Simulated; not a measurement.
# CaB6, PBE: a self-consistent calculation at fixed positions

Program: an electronic-structure code (development build), plane waves with its own PAW datasets. The cell matches entry 1011310 of the Crystallography Open Database, at 1.024 times its volume per atom.

## Input

Lengths are in Å, energies in eV and positions fractional. Keys for the starting density, mixing and convergence are left out.

```yaml
crystal:
  lattice:
    - [4.177774, 0.0, 0.0]
    - [0.0, 4.177774, 0.0]
    - [0.0, 0.0, 4.177774]
  atoms:
    - { symbol: Ca, position: [0.5, 0.5, 0.5] }
    - { symbol: B, position: [0.0, 0.0, 0.293] }
    - { symbol: B, position: [0.0, 0.0, 0.707] }
    - { symbol: B, position: [0.293, 0.0, 0.0] }
    - { symbol: B, position: [0.707, 0.0, 0.0] }
    - { symbol: B, position: [0.0, 0.293, 0.0] }
    - { symbol: B, position: [0.0, 0.707, 0.0] }
kpoints:
  mp_grid: { grid: [4, 4, 4], shift: [0.5, 0.5, 0.5] }
magnetization:
  spin_polarized: false
scf:
  occupations: { method: gaussian, width: 0.0597 }
  lower_state_search: "off"
hamiltonian:
  pseudopotentials: { kind: paw }
  xc: pbe
basis:
  ecutwfc: 420
```

## Result

- Free energy: -2755.1719 eV per cell, -393.5960 eV per atom (its zero depends on the PAW datasets)
- Energy extrapolated to zero smearing: -2755.1719 eV per cell
- Valence electrons: 28
- k-points at the start of the run: 4
- Spin: not polarised

Electrons near each atom are the smooth valence density's integral over a sphere (radii in Å: Ca 1.40, B 1.15). The spheres may overlap, only waves up to 11 Å⁻¹ are summed, and the values aren't ionic charges.

| Atom | Electrons |
|---|---|
| Ca 1 | 8.32 |
| B 2 | 3.58 |
| B 3 | 3.58 |
| B 4 | 3.58 |
| B 5 | 3.58 |
| B 6 | 3.58 |
| B 7 | 3.58 |

Long-wave Fourier components of the smooth valence density, as its integral over the cell times exp(-iG·r), in electrons:

| h k l | d, Å | Re | Im |
|---|---|---|---|
| 0 0 1 | 4.178 | 0.18 | 0.00 |
| 0 1 0 | 4.178 | 0.18 | 0.00 |
| 1 0 0 | 4.178 | 0.18 | 0.00 |
| 0 1 1 | 2.954 | 6.78 | 0.00 |
| 0 1 -1 | 2.954 | 6.78 | 0.00 |
| 1 0 1 | 2.954 | 6.78 | 0.00 |
| 1 0 -1 | 2.954 | 6.78 | 0.00 |
| 1 1 0 | 2.954 | 6.78 | 0.00 |
| 1 -1 0 | 2.954 | 6.78 | 0.00 |
| 1 1 1 | 2.412 | -6.14 | 0.00 |
| 1 1 -1 | 2.412 | -6.14 | 0.00 |
| 1 -1 1 | 2.412 | -6.14 | 0.00 |
| 1 -1 -1 | 2.412 | -6.14 | 0.00 |
| 0 0 2 | 2.089 | 5.22 | 0.00 |

This state isn't known to be the ground state.
